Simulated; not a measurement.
# SrAu5PtF6Ca, r2SCAN: a self-consistent calculation at fixed positions

Program: an electronic-structure code (development build), plane waves with its own PAW datasets. The cell is a stack of two films. It was generated, and needn't be a real material.

## Input

Lengths are in Å, energies in eV and positions fractional. Keys for the starting density, mixing and convergence are left out.

```yaml
crystal:
  lattice:
    - [5.31453, -0.062232, -0.008941]
    - [-2.603366, -4.860535, -0.053698]
    - [-0.016937, 0.12723, 10.437891]
  atoms:
    - { symbol: Sr, position: [0.760304, 0.642723, 0.108875] }
    - { symbol: Au, position: [0.434478, 0.987683, 0.12313] }
    - { symbol: Au, position: [0.083351, 0.303181, 0.118999] }
    - { symbol: Au, position: [0.764534, 0.128815, 0.346026] }
    - { symbol: Au, position: [0.282869, 0.123857, 0.346135] }
    - { symbol: Au, position: [0.27121, 0.632803, 0.353981] }
    - { symbol: Pt, position: [0.330011, 0.019901, 0.555013] }
    - { symbol: F, position: [0.697927, 0.007557, 0.912319] }
    - { symbol: F, position: [0.955859, 0.68344, 0.912503] }
    - { symbol: F, position: [0.325254, 0.412997, 0.911838] }
    - { symbol: F, position: [0.313921, 0.714645, 0.663486] }
    - { symbol: F, position: [0.043201, 0.030073, 0.64905] }
    - { symbol: F, position: [0.656602, 0.315438, 0.651146] }
    - { symbol: Ca, position: [0.004282, 0.354482, 0.794331] }
kpoints:
  mp_grid: { grid: [4, 4, 2], shift: [0.5, 0.5, 0.0] }
magnetization:
  spin_polarized: false
scf:
  occupations: { method: fermi_dirac, width: 0.0111 }
  lower_state_search: "off"
hamiltonian:
  pseudopotentials: { kind: paw }
  xc: r2scan
basis:
  ecutwfc: 500
```

## Result

- Free energy: -88590.6962 eV per cell, -6327.9069 eV per atom (its zero depends on the PAW datasets)
- Energy extrapolated to zero smearing: -88590.6939 eV per cell
- Valence electrons: 175
- k-points at the start of the run: 16
- Spin: not polarised

Electrons near each atom are the smooth valence density's integral over a sphere (radii in Å: Sr 1.40, Au 1.40, Pt 1.40, F 0.96, Ca 1.40). The spheres may overlap, only waves up to 11 Å⁻¹ are summed, and the values aren't ionic charges.

| Atom | Electrons |
|---|---|
| Sr 1 | 8.06 |
| Au 2 | 17.78 |
| Au 3 | 17.75 |
| Au 4 | 17.88 |
| Au 5 | 18.20 |
| Au 6 | 17.80 |
| Pt 7 | 17.32 |
| F 8 | 6.64 |
| F 9 | 6.71 |
| F 10 | 6.71 |
| F 11 | 6.70 |
| F 12 | 6.77 |
| F 13 | 6.70 |
| Ca 14 | 8.66 |

Long-wave Fourier components of the smooth valence density, as its integral over the cell times exp(-iG·r), in electrons:

| h k l | d, Å | Re | Im |
|---|---|---|---|
| 0 0 1 | 10.436 | -5.78 | -32.3 |
| 0 0 2 | 5.218 | -6.01 | 0.62 |
| 0 1 0 | 4.890 | 27.8 | -25.0 |
| 1 0 0 | 4.714 | -2.30 | -34.9 |
| 1 -1 0 | 4.625 | -27.8 | 9.45 |
| 0 1 -1 | 4.469 | -9.71 | 15.4 |
| 0 1 1 | 4.387 | -28.0 | -10.0 |
| 1 0 -1 | 4.319 | 22.7 | 9.48 |
| 1 0 1 | 4.273 | -0.39 | 26.5 |
| 1 -1 1 | 4.242 | 19.2 | 22.3 |
| 1 -1 -1 | 4.215 | -1.64 | 7.76 |
| 0 1 -2 | 3.611 | 6.97 | 17.6 |
| 0 1 2 | 3.526 | 6.17 | -2.33 |
| 1 0 -2 | 3.523 | -3.13 | -6.89 |

This state isn't known to be the ground state.
